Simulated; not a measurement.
# Be6Rh2, PBEsol: a self-consistent calculation at fixed positions

Program: an electronic-structure code (development build), plane waves with its own PAW datasets. The cell is a known structure type with other elements put in, at an estimated volume. It was generated, and needn't be a real material.

## Input

Lengths are in Å, energies in eV and positions fractional. Keys for the starting density, mixing and convergence are left out.

```yaml
crystal:
  lattice:
    - [4.31818162, 0.0, 0.0]
    - [0.0, 4.31818162, 0.0]
    - [0.0, 0.0, 4.31818162]
  atoms:
    - { symbol: Be, position: [0.25, 0.0, 0.5] }
    - { symbol: Be, position: [0.5, 0.75, 0.0] }
    - { symbol: Be, position: [0.75, 0.0, 0.5] }
    - { symbol: Be, position: [0.5, 0.25, 0.0] }
    - { symbol: Be, position: [0.0, 0.5, 0.75] }
    - { symbol: Be, position: [0.0, 0.5, 0.25] }
    - { symbol: Rh, position: [0.0, 0.0, 0.0] }
    - { symbol: Rh, position: [0.5, 0.5, 0.5] }
kpoints:
  mp_grid: { grid: [4, 4, 4], shift: [0.5, 0.5, 0.5] }
magnetization:
  spin_polarized: false
scf:
  occupations: { method: gaussian, width: 0.0141 }
  lower_state_search: "off"
hamiltonian:
  pseudopotentials: { kind: paw }
  xc: pbesol
basis:
  ecutwfc: 420
```

## Result

- Free energy: -13221.3210 eV per cell, -1652.6651 eV per atom (its zero depends on the PAW datasets)
- Energy extrapolated to zero smearing: -13221.3189 eV per cell
- Valence electrons: 46
- k-points at the start of the run: 4
- Spin: not polarised

Electrons near each atom are the smooth valence density's integral over a sphere (radii in Å: Be 1.31, Rh 1.40). The spheres may overlap, only waves up to 11 Å⁻¹ are summed, and the values aren't ionic charges.

| Atom | Electrons |
|---|---|
| Be 1 | 2.18 |
| Be 2 | 2.18 |
| Be 3 | 2.18 |
| Be 4 | 2.18 |
| Be 5 | 2.18 |
| Be 6 | 2.18 |
| Rh 7 | 16.62 |
| Rh 8 | 16.62 |

Long-wave Fourier components of the smooth valence density, as its integral over the cell times exp(-iG·r), in electrons:

| h k l | d, Å | Re | Im |
|---|---|---|---|
| 0 1 1 | 3.053 | 20.6 | 0.00 |
| 0 1 -1 | 3.053 | 20.6 | 0.00 |
| 1 0 1 | 3.053 | 20.6 | 0.00 |
| 1 0 -1 | 3.053 | 20.6 | 0.00 |
| 1 1 0 | 3.053 | 20.6 | 0.00 |
| 1 -1 0 | 3.053 | 20.6 | 0.00 |
| 0 0 2 | 2.159 | 15.1 | 0.00 |
| 0 2 0 | 2.159 | 15.1 | 0.00 |
| 2 0 0 | 2.159 | 15.1 | 0.00 |
| 0 1 2 | 1.931 | 0.04 | 0.00 |
| 0 1 -2 | 1.931 | 0.04 | 0.00 |
| 0 2 1 | 1.931 | -0.04 | 0.00 |
| 0 2 -1 | 1.931 | -0.04 | 0.00 |
| 1 0 2 | 1.931 | -0.04 | 0.00 |

This state isn't known to be the ground state.
